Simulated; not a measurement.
# Cd2P2Te6, PBE: a self-consistent calculation at fixed positions

Program: an electronic-structure code (development build), plane waves with its own PAW datasets. The cell is a known structure type with other elements put in, then strained and with its atoms displaced. It was generated, and needn't be a real material.

## Input

Lengths are in Å, energies in eV and positions fractional. Keys for the starting density, mixing and convergence are left out.

```yaml
crystal:
  lattice:
    - [3.591703, 6.182733, 0.034665]
    - [-3.454762, 6.103671, 0.06392]
    - [-3.530945, 2.06761, 7.00814]
  atoms:
    - { symbol: Cd, position: [0.334672, 0.383993, 0.975091] }
    - { symbol: Cd, position: [0.619159, 0.716249, 0.979832] }
    - { symbol: P, position: [0.070968, 0.883657, 0.20161] }
    - { symbol: P, position: [0.987377, 0.060759, 0.860822] }
    - { symbol: Te, position: [0.751117, 0.190737, 0.242053] }
    - { symbol: Te, position: [0.08235, 0.539306, 0.261727] }
    - { symbol: Te, position: [0.419848, 0.821607, 0.275514] }
    - { symbol: Te, position: [0.239602, 0.847509, 0.738341] }
    - { symbol: Te, position: [0.866647, 0.51071, 0.696313] }
    - { symbol: Te, position: [0.576807, 0.162305, 0.723875] }
kpoints:
  mp_grid: { grid: [3, 4, 3], shift: [0.5, 0.5, 0.0] }
magnetization:
  spin_polarized: false
scf:
  occupations: { method: fermi_dirac }
  lower_state_search: "off"
hamiltonian:
  pseudopotentials: { kind: paw }
  xc: pbe
basis:
  ecutwfc: 420
```

## Result

- Free energy: -59898.7750 eV per cell, -5989.8775 eV per atom (its zero depends on the PAW datasets)
- Energy extrapolated to zero smearing: -59898.7709 eV per cell
- Valence electrons: 146
- k-points at the start of the run: 18
- Spin: not polarised

Electrons near each atom are the smooth valence density's integral over a sphere (radii in Å: Cd 1.40, P 1.39, Te 1.40). The spheres may overlap, only waves up to 11 Å⁻¹ are summed, and the values aren't ionic charges.

| Atom | Electrons |
|---|---|
| Cd 1 | 18.66 |
| Cd 2 | 18.73 |
| P 3 | 5.09 |
| P 4 | 4.74 |
| Te 5 | 14.16 |
| Te 6 | 14.27 |
| Te 7 | 14.16 |
| Te 8 | 14.31 |
| Te 9 | 14.08 |
| Te 10 | 14.03 |

Long-wave Fourier components of the smooth valence density, as its integral over the cell times exp(-iG·r), in electrons:

| h k l | d, Å | Re | Im |
|---|---|---|---|
| 0 0 1 | 6.976 | 29.4 | 3.68 |
| 1 0 0 | 5.920 | -16.9 | -1.31 |
| 1 1 0 | 5.867 | -0.90 | -0.19 |
| 0 1 1 | 5.839 | -5.27 | 5.17 |
| 1 1 1 | 5.336 | -0.96 | 0.27 |
| 1 0 -1 | 5.314 | -15.4 | 1.32 |
| 0 1 0 | 5.204 | -11.7 | 9.55 |
| 1 0 1 | 3.992 | -19.0 | -9.04 |
| 0 1 2 | 3.990 | -22.2 | 1.66 |
| 1 1 -1 | 3.950 | -8.92 | 8.00 |
| 2 1 0 | 3.575 | 11.5 | -2.16 |
| 1 -1 -1 | 3.522 | 5.23 | 6.33 |
| 1 2 1 | 3.506 | -12.2 | -9.15 |
| 0 0 2 | 3.488 | -33.6 | 1.50 |

This state isn't known to be the ground state.
